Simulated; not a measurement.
# K4ZnAs2, PBE: a self-consistent calculation at fixed positions

Program: an electronic-structure code (development build), plane waves with its own PAW datasets. The cell is disordered. It was generated, and needn't be a real material.

## Input

Lengths are in Å, energies in eV and positions fractional. Keys for the starting density, mixing and convergence are left out.

```yaml
crystal:
  lattice:
    - [6.125953, 1.517805, -1.528371]
    - [-0.334557, 6.561008, -0.321807]
    - [-0.370746, 2.384741, 6.593912]
  atoms:
    - { symbol: K, position: [0.827307, 0.15119, 0.927475] }
    - { symbol: K, position: [0.707275, 0.308422, 0.366441] }
    - { symbol: K, position: [0.167194, 0.543283, 0.969521] }
    - { symbol: K, position: [0.429096, 0.918477, 0.190495] }
    - { symbol: Zn, position: [0.156077, 0.90699, 0.535238] }
    - { symbol: As, position: [0.953471, 0.692111, 0.307059] }
    - { symbol: As, position: [0.332768, 0.436144, 0.591394] }
kpoints:
  mp_grid: { grid: [3, 3, 3], shift: [0.0, 0.5, 0.5] }
magnetization:
  spin_polarized: false
scf:
  occupations: { method: fermi_dirac }
  lower_state_search: "off"
hamiltonian:
  pseudopotentials: { kind: paw }
  xc: pbe
basis:
  ecutwfc: 420
```

## Result

- Free energy: -19182.2651 eV per cell, -2740.3236 eV per atom (its zero depends on the PAW datasets)
- Energy extrapolated to zero smearing: -19182.2144 eV per cell
- Valence electrons: 78
- k-points at the start of the run: 14
- Spin: not polarised

Electrons near each atom are the smooth valence density's integral over a sphere (radii in Å: K 1.40, Zn 1.40, As 1.40). The spheres may overlap, only waves up to 11 Å⁻¹ are summed, and the values aren't ionic charges.

| Atom | Electrons |
|---|---|
| K 1 | 7.84 |
| K 2 | 7.87 |
| K 3 | 7.85 |
| K 4 | 7.84 |
| Zn 5 | 10.95 |
| As 6 | 13.88 |
| As 7 | 13.79 |

Long-wave Fourier components of the smooth valence density, as its integral over the cell times exp(-iG·r), in electrons:

| h k l | d, Å | Re | Im |
|---|---|---|---|
| 0 0 1 | 6.466 | -15.3 | -10.9 |
| 1 0 0 | 6.137 | 10.8 | -12.9 |
| 0 1 0 | 6.050 | -7.28 | 6.11 |
| 0 1 1 | 5.460 | 17.8 | -6.82 |
| 1 0 -1 | 5.196 | -11.6 | 15.3 |
| 1 1 0 | 5.043 | 11.3 | 20.3 |
| 1 1 1 | 4.118 | -12.3 | 6.55 |
| 1 -1 -1 | 4.042 | 4.91 | 6.01 |
| 1 0 1 | 3.956 | 11.8 | 5.18 |
| 1 1 -1 | 3.849 | -5.32 | -14.4 |
| 1 -1 0 | 3.823 | -9.01 | -7.68 |
| 0 1 -1 | 3.808 | -8.45 | 0.09 |
| 0 1 2 | 3.379 | 1.07 | -9.21 |
| 1 0 -2 | 3.238 | 24.5 | -26.7 |

This state isn't known to be the ground state.
